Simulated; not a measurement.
# Ir4Sb12, PBE: a self-consistent calculation at fixed positions

Program: an electronic-structure code (development build), plane waves with its own PAW datasets. The cell is a known structure type with other elements put in, then strained and with its atoms displaced. It was generated, and needn't be a real material.

## Input

Lengths are in Å, energies in eV and positions fractional. Keys for the starting density, mixing and convergence are left out.

```yaml
crystal:
  lattice:
    - [-4.45373, 4.573781, 4.589729]
    - [4.261884, -4.515417, 4.339519]
    - [4.461931, 4.523618, -4.531365]
  atoms:
    - { symbol: Ir, position: [0.498956, 0.4974, 0.499993] }
    - { symbol: Ir, position: [0.009402, 0.983519, 0.501884] }
    - { symbol: Ir, position: [0.506787, 0.028364, 0.000374] }
    - { symbol: Ir, position: [0.016367, 0.514377, 0.025097] }
    - { symbol: Sb, position: [0.485227, 0.125908, 0.364291] }
    - { symbol: Sb, position: [0.771495, 0.099381, 0.634074] }
    - { symbol: Sb, position: [0.522985, 0.864563, 0.656145] }
    - { symbol: Sb, position: [0.206984, 0.841316, 0.355323] }
    - { symbol: Sb, position: [0.373946, 0.518265, 0.173835] }
    - { symbol: Sb, position: [0.651306, 0.791404, 0.129142] }
    - { symbol: Sb, position: [0.679159, 0.52406, 0.863488] }
    - { symbol: Sb, position: [0.357263, 0.213469, 0.843131] }
    - { symbol: Sb, position: [0.128785, 0.314997, 0.480337] }
    - { symbol: Sb, position: [0.108067, 0.60752, 0.79986] }
    - { symbol: Sb, position: [0.852622, 0.644686, 0.500936] }
    - { symbol: Sb, position: [0.884128, 0.377964, 0.189472] }
kpoints:
  mp_grid: { grid: [3, 3, 3], shift: [0.0, 0.0, 0.0] }
magnetization:
  spin_polarized: false
scf:
  occupations: { method: fermi_dirac }
  lower_state_search: "off"
hamiltonian:
  pseudopotentials: { kind: paw }
  xc: pbe
basis:
  ecutwfc: 420
```

## Result

- Free energy: -125548.5056 eV per cell, -7846.7816 eV per atom (its zero depends on the PAW datasets)
- Energy extrapolated to zero smearing: -125548.4891 eV per cell
- Valence electrons: 248
- k-points at the start of the run: 14
- Spin: not polarised

Electrons near each atom are the smooth valence density's integral over a sphere (radii in Å: Ir 1.40, Sb 1.40). The spheres may overlap, only waves up to 11 Å⁻¹ are summed, and the values aren't ionic charges.

| Atom | Electrons |
|---|---|
| Ir 1 | 16.34 |
| Ir 2 | 16.48 |
| Ir 3 | 16.10 |
| Ir 4 | 16.87 |
| Sb 5 | 13.46 |
| Sb 6 | 13.60 |
| Sb 7 | 13.71 |
| Sb 8 | 13.75 |
| Sb 9 | 13.43 |
| Sb 10 | 13.41 |
| Sb 11 | 13.49 |
| Sb 12 | 13.44 |
| Sb 13 | 13.36 |
| Sb 14 | 13.43 |
| Sb 15 | 13.45 |
| Sb 16 | 13.69 |

Long-wave Fourier components of the smooth valence density, as the integral over the cell of the density times exp(-iG·r), in electrons:

| h k l | d, Å | Re | Im |
|---|---|---|---|
| 1 0 0 | 6.412 | -14.6 | 3.46 |
| 1 0 -1 | 6.375 | -6.97 | 6.06 |
| 0 1 -1 | 6.329 | -27.1 | -5.74 |
| 0 0 1 | 6.301 | -19.0 | -3.27 |
| 1 -1 0 | 6.287 | -16.0 | -2.56 |
| 0 1 0 | 6.104 | -16.9 | 4.55 |
| 1 -1 1 | 4.548 | -33.4 | 2.46 |
| 1 1 -1 | 4.461 | -28.7 | 7.44 |
| 1 -1 -1 | 4.359 | -36.5 | -3.45 |
| 2 -1 0 | 3.716 | -20.0 | -0.77 |
| 2 0 -1 | 3.710 | -18.9 | 3.77 |
| 0 1 -2 | 3.689 | -10.4 | -0.71 |
| 1 1 -2 | 3.680 | -10.1 | -0.82 |
| 1 0 1 | 3.666 | -18.9 | 1.02 |

This state isn't known to be the ground state.
